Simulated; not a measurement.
# TiF3, PBE +U: a self-consistent calculation at fixed positions

Program: an electronic-structure code (development build), plane waves with its own PAW datasets. The cell is a known structure type with other elements put in, at an estimated volume. It was generated, and needn't be a real material.

## Input

Lengths are in Å, energies in eV and positions fractional. Keys for the starting density, mixing and convergence are left out.

```yaml
crystal:
  lattice:
    - [3.97478636, 0.0, 0.0]
    - [0.0, 3.97478636, 0.0]
    - [0.0, 0.0, 3.97478636]
  symmetry: { detect: false, time_reversal: true }
  atoms:
    - { symbol: Ti, position: [0.0, 0.0, 0.0], spin: 1.0 }
    - { symbol: F, position: [0.5, 0.0, 0.0] }
    - { symbol: F, position: [0.0, 0.5, 0.0] }
    - { symbol: F, position: [0.0, 0.0, 0.5] }
kpoints:
  mp_grid: { grid: [5, 5, 5], shift: [0.5, 0.5, 0.5] }
magnetization:
  spin_polarized: true
scf:
  occupations: { method: fermi_dirac }
hamiltonian:
  pseudopotentials: { kind: paw }
  xc: pbe
  hubbard:
    projectors: all-electron-ortho-atomic
    sites: [{ species: Ti, l: d, u_eff: 5.61 }]
basis:
  ecutwfc: 420
```

## Result

- Free energy: -4926.8513 eV per cell, -1231.7128 eV per atom (its zero depends on the PAW datasets)
- Energy extrapolated to zero smearing: -4926.8513 eV per cell
- Valence electrons: 33
- k-points at the start of the run: 63
- Spin: collinear
- Total spin moment of the cell: about 1.0 μB

Electrons near each atom are the smooth valence density's integral over a sphere (radii in Å: Ti 1.40, F 0.96). The spheres may overlap, only waves up to 11 Å⁻¹ are summed, and the values aren't ionic charges. The spin moments are the program's own, from other spheres that don't overlap.

| Atom | Electrons | Spin moment, μB |
|---|---|---|
| Ti 1 | 11.28 | 0.73 |
| F 2 | 6.78 | 0.01 |
| F 3 | 6.78 | 0.00 |
| F 4 | 6.78 | 0.00 |

Eigenvalues of the Hubbard occupation matrices (spin up; spin down):

- Ti 1 3d: 0.07 0.08 0.16 0.17 0.99; 0.06 0.07 0.07 0.15 0.15

Long-wave Fourier components of the smooth valence density, as its integral over the cell times exp(-iG·r), in electrons:

| h k l | d, Å | Re | Im |
|---|---|---|---|
| 0 0 1 | 3.975 | 14.6 | 0.00 |
| 0 1 0 | 3.975 | 14.6 | 0.00 |
| 1 0 0 | 3.975 | 14.5 | 0.00 |
| 0 1 1 | 2.811 | 1.58 | 0.00 |
| 0 1 -1 | 2.811 | 1.33 | 0.00 |
| 1 0 1 | 2.811 | 1.42 | 0.00 |
| 1 0 -1 | 2.811 | 1.42 | 0.00 |
| 1 1 0 | 2.811 | 1.42 | 0.00 |
| 1 -1 0 | 2.811 | 1.42 | 0.00 |
| 1 1 1 | 2.295 | -8.03 | 0.00 |
| 1 1 -1 | 2.295 | -8.16 | 0.00 |
| 1 -1 1 | 2.295 | -8.16 | 0.00 |
| 1 -1 -1 | 2.295 | -8.03 | 0.00 |
| 0 0 2 | 1.987 | 16.9 | 0.00 |

This state isn't known to be the ground state.
